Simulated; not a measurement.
# Ge2Ho2La2, a composed functional: a self-consistent calculation at fixed positions

Program: an electronic-structure code (development build), plane waves with its own PAW datasets. The cell is a known structure type with other elements put in, at an estimated volume. It was generated, and needn't be a real material.

## Input

Lengths are in Å, energies in eV and positions fractional. Keys for the starting density, mixing and convergence are left out.

```yaml
crystal:
  lattice:
    - [4.407646, 0.0, 0.0]
    - [0.0, 4.407646, 0.0]
    - [0.0, 0.0, 8.296035]
  atoms:
    - { symbol: Ge, position: [0.25, 0.25, 0.253] }
    - { symbol: Ge, position: [0.75, 0.75, 0.747] }
    - { symbol: Ho, position: [0.25, 0.25, 0.658] }
    - { symbol: Ho, position: [0.75, 0.75, 0.342] }
    - { symbol: La, position: [0.75, 0.25, 0.0] }
    - { symbol: La, position: [0.25, 0.75, 0.0] }
kpoints:
  mp_grid: { grid: [4, 4, 2], shift: [0.5, 0.5, 0.0] }
magnetization:
  spin_polarized: false
scf:
  occupations: { method: cold, width: 0.2067 }
  lower_state_search: "off"
hamiltonian:
  pseudopotentials: { kind: paw }
  xc:
    exchange: { pbe: { weight: 1.0, kappa: 1.261, mu: 0.1083 } }
    correlation: lyp
basis:
  ecutwfc: 420
```

## Result

- Free energy: -43074.4405 eV per cell, -7179.0734 eV per atom (its zero depends on the PAW datasets)
- Energy extrapolated to zero smearing: -43074.3432 eV per cell
- Valence electrons: 92
- k-points at the start of the run: 6
- Spin: not polarised

Electrons near each atom are the smooth valence density's integral over a sphere (radii in Å: Ge 1.40, Ho 1.40, La 1.40). The spheres may overlap, only waves up to 11 Å⁻¹ are summed, and the values aren't ionic charges.

| Atom | Electrons |
|---|---|
| Ge 1 | 13.04 |
| Ge 2 | 13.04 |
| Ho 3 | 18.92 |
| Ho 4 | 18.92 |
| La 5 | 8.55 |
| La 6 | 8.55 |

Long-wave Fourier components of the smooth valence density, as its integral over the cell times exp(-iG·r), in electrons:

| h k l | d, Å | Re | Im |
|---|---|---|---|
| 0 0 1 | 8.296 | -2.82 | 0.00 |
| 0 0 2 | 4.148 | -23.5 | 0.00 |
| 0 1 1 | 3.892 | 4.16 | 0.00 |
| 0 1 -1 | 3.892 | -4.16 | 0.00 |
| 1 0 1 | 3.892 | 4.16 | 0.00 |
| 1 0 -1 | 3.892 | -4.16 | 0.00 |
| 1 1 0 | 3.117 | -39.2 | 0.00 |
| 1 -1 0 | 3.117 | 39.2 | 0.00 |
| 0 1 2 | 3.021 | -24.2 | 0.00 |
| 0 1 -2 | 3.021 | 24.2 | 0.00 |
| 1 0 2 | 3.021 | -24.2 | 0.00 |
| 1 0 -2 | 3.021 | 24.2 | 0.00 |
| 1 1 1 | 2.918 | 22.5 | 0.00 |
| 1 1 -1 | 2.918 | 22.5 | 0.00 |

This state isn't known to be the ground state.
